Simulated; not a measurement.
# Ni2O6Bi2, LDA +U: a self-consistent calculation at fixed positions

Program: an electronic-structure code (development build), plane waves with its own PAW datasets. The cell is a known structure type with other elements put in, at an estimated volume. It was generated, and needn't be a real material.

## Input

Lengths are in Å, energies in eV and positions fractional. Keys for the starting density, mixing and convergence are left out.

```yaml
crystal:
  lattice:
    - [3.91994349, 0.0, 0.0]
    - [0.0, 3.91994349, 0.0]
    - [0.0, 0.0, 7.83988698]
  atoms:
    - { symbol: Ni, position: [0.0, 0.0, 0.0], spin: 3.0 }
    - { symbol: Ni, position: [0.0, 0.0, 0.5], spin: 3.0 }
    - { symbol: O, position: [0.5, 0.0, 0.0] }
    - { symbol: O, position: [0.5, 0.0, 0.5] }
    - { symbol: O, position: [0.0, 0.5, 0.0] }
    - { symbol: O, position: [0.0, 0.5, 0.5] }
    - { symbol: O, position: [0.0, 0.0, 0.25] }
    - { symbol: O, position: [0.0, 0.0, 0.75] }
    - { symbol: Bi, position: [0.5, 0.5, 0.25] }
    - { symbol: Bi, position: [0.5, 0.5, 0.75] }
kpoints:
  mp_grid: { grid: [5, 5, 3], shift: [0.0, 0.0, 0.5] }
magnetization:
  spin_polarized: true
scf:
  occupations: { method: fermi_dirac }
hamiltonian:
  pseudopotentials: { kind: paw }
  xc: lda
  hubbard:
    projectors: all-electron-ortho-atomic
    sites: [{ species: Ni, l: d, u_eff: 4.88 }]
basis:
  ecutwfc: 420
```

## Result

- Free energy: -39038.6731 eV per cell, -3903.8673 eV per atom (its zero depends on the PAW datasets)
- Energy extrapolated to zero smearing: -39038.6340 eV per cell
- Valence electrons: 102
- k-points at the start of the run: 12
- Spin: collinear
- Total spin moment of the cell: about 2.0 μB

Electrons near each atom are the smooth valence density's integral over a sphere (radii in Å: Ni 1.38, O 0.95, Bi 1.40). The spheres may overlap, only waves up to 11 Å⁻¹ are summed, and the values aren't ionic charges. The spin moments are the program's own, from other spheres that don't overlap.

| Atom | Electrons | Spin moment, μB |
|---|---|---|
| Ni 1 | 18.31 | 1.18 |
| Ni 2 | 18.31 | 1.18 |
| O 3 | 5.55 | -0.06 |
| O 4 | 5.55 | -0.06 |
| O 5 | 5.55 | -0.06 |
| O 6 | 5.55 | -0.06 |
| O 7 | 5.55 | -0.08 |
| O 8 | 5.55 | -0.08 |
| Bi 9 | 12.34 | 0.00 |
| Bi 10 | 12.34 | 0.00 |

Long-wave Fourier components of the smooth valence density, as the integral over the cell of the density times exp(-iG·r), in electrons:

| h k l | d, Å | Re | Im |
|---|---|---|---|
| 0 0 2 | 3.920 | 20.3 | 0.00 |
| 0 1 0 | 3.920 | 20.3 | 0.00 |
| 1 0 0 | 3.920 | 20.3 | 0.00 |
| 0 1 2 | 2.772 | 31.6 | 0.00 |
| 0 1 -2 | 2.772 | 31.6 | 0.00 |
| 1 0 2 | 2.772 | 31.6 | 0.00 |
| 1 0 -2 | 2.772 | 31.6 | 0.00 |
| 1 1 0 | 2.772 | 31.6 | 0.00 |
| 1 -1 0 | 2.772 | 31.6 | 0.00 |
| 1 1 2 | 2.263 | -8.88 | 0.00 |
| 1 1 -2 | 2.263 | -8.88 | 0.00 |
| 1 -1 2 | 2.263 | -8.88 | 0.00 |
| 1 -1 -2 | 2.263 | -8.88 | 0.00 |
| 0 0 4 | 1.960 | 46.3 | 0.00 |

This state isn't known to be the ground state.
